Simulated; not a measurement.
# GeMnF6, r2SCAN +U: a self-consistent calculation at fixed positions

Program: an electronic-structure code (development build), plane waves with its own PAW datasets. The cell is a known structure type with other elements put in, then strained and with its atoms displaced. It was generated, and needn't be a real material.

## Input

Lengths are in Å, energies in eV and positions fractional. Keys for the starting density, mixing and convergence are left out.

```yaml
crystal:
  lattice:
    - [2.573828, 4.441323, -0.076933]
    - [-2.529781, 4.415892, 0.031904]
    - [-0.109477, -2.975049, 4.594717]
  atoms:
    - { symbol: Ge, position: [0.940736, 0.027607, 0.956829] }
    - { symbol: Mn, position: [0.556055, 0.493943, 0.544826] }
    - { symbol: F, position: [0.350977, 0.855676, 0.260025] }
    - { symbol: F, position: [0.978243, 0.370855, 0.208687] }
    - { symbol: F, position: [0.821144, 0.015248, 0.299272] }
    - { symbol: F, position: [0.571271, 0.224965, 0.714843] }
    - { symbol: F, position: [0.923873, 0.624619, 0.680563] }
    - { symbol: F, position: [0.169306, 0.988004, 0.722718] }
kpoints:
  mp_grid: { grid: [4, 4, 4], shift: [0.0, 0.5, 0.0] }
magnetization:
  spin_polarized: true
scf:
  occupations: { method: fermi_dirac }
hamiltonian:
  pseudopotentials: { kind: paw }
  xc: r2scan
  hubbard:
    projectors: all-electron-ortho-atomic
    sites: [{ species: Mn, l: d, u_eff: 6.64 }]
basis:
  ecutwfc: 500
```

## Result

- Free energy: -13065.6903 eV per cell, -1633.2113 eV per atom (its zero depends on the PAW datasets)
- Energy extrapolated to zero smearing: -13065.6903 eV per cell
- Valence electrons: 71
- k-points at the start of the run: 32
- Spin: collinear
- Total spin moment of the cell: about 5.0 μB

Electrons near each atom are the smooth valence density's integral over a sphere (radii in Å: Ge 1.40, Mn 1.40, F 0.96). The spheres may overlap, only waves up to 11 Å⁻¹ are summed, and the values aren't ionic charges. The spin moments are the program's own, from other spheres that don't overlap.

| Atom | Electrons | Spin moment, μB |
|---|---|---|
| Ge 1 | 14.10 | 0.00 |
| Mn 2 | 13.84 | 4.10 |
| F 3 | 6.69 | 0.00 |
| F 4 | 6.80 | 0.00 |
| F 5 | 6.66 | 0.01 |
| F 6 | 6.82 | 0.01 |
| F 7 | 6.74 | 0.02 |
| F 8 | 6.69 | 0.01 |

Eigenvalues of the Hubbard occupation matrices (spin up; spin down):

- Mn 2 3d: 0.99 0.99 1.00 1.00 1.00; 0.01 0.01 0.01 0.04 0.04

Long-wave Fourier components of the smooth valence density, as its integral over the cell times exp(-iG·r), in electrons:

| h k l | d, Å | Re | Im |
|---|---|---|---|
| 0 0 1 | 4.577 | -6.80 | 5.90 |
| 0 1 0 | 4.230 | 7.55 | -3.79 |
| 1 1 -1 | 4.226 | 6.64 | -2.67 |
| 1 0 0 | 4.173 | 7.11 | 9.55 |
| 1 0 -1 | 3.799 | 19.8 | 0.43 |
| 1 1 0 | 3.705 | 21.4 | -4.54 |
| 0 1 -1 | 3.654 | 15.8 | -0.16 |
| 0 1 1 | 2.749 | 17.4 | -5.25 |
| 1 1 -2 | 2.726 | 18.2 | -2.49 |
| 1 0 1 | 2.662 | 15.4 | -4.03 |
| 2 1 -1 | 2.566 | 10.5 | -1.03 |
| 1 -1 0 | 2.550 | 6.55 | -4.79 |
| 1 2 -1 | 2.544 | -1.48 | -2.64 |
| 1 0 -2 | 2.380 | -4.07 | 0.72 |

This state isn't known to be the ground state.
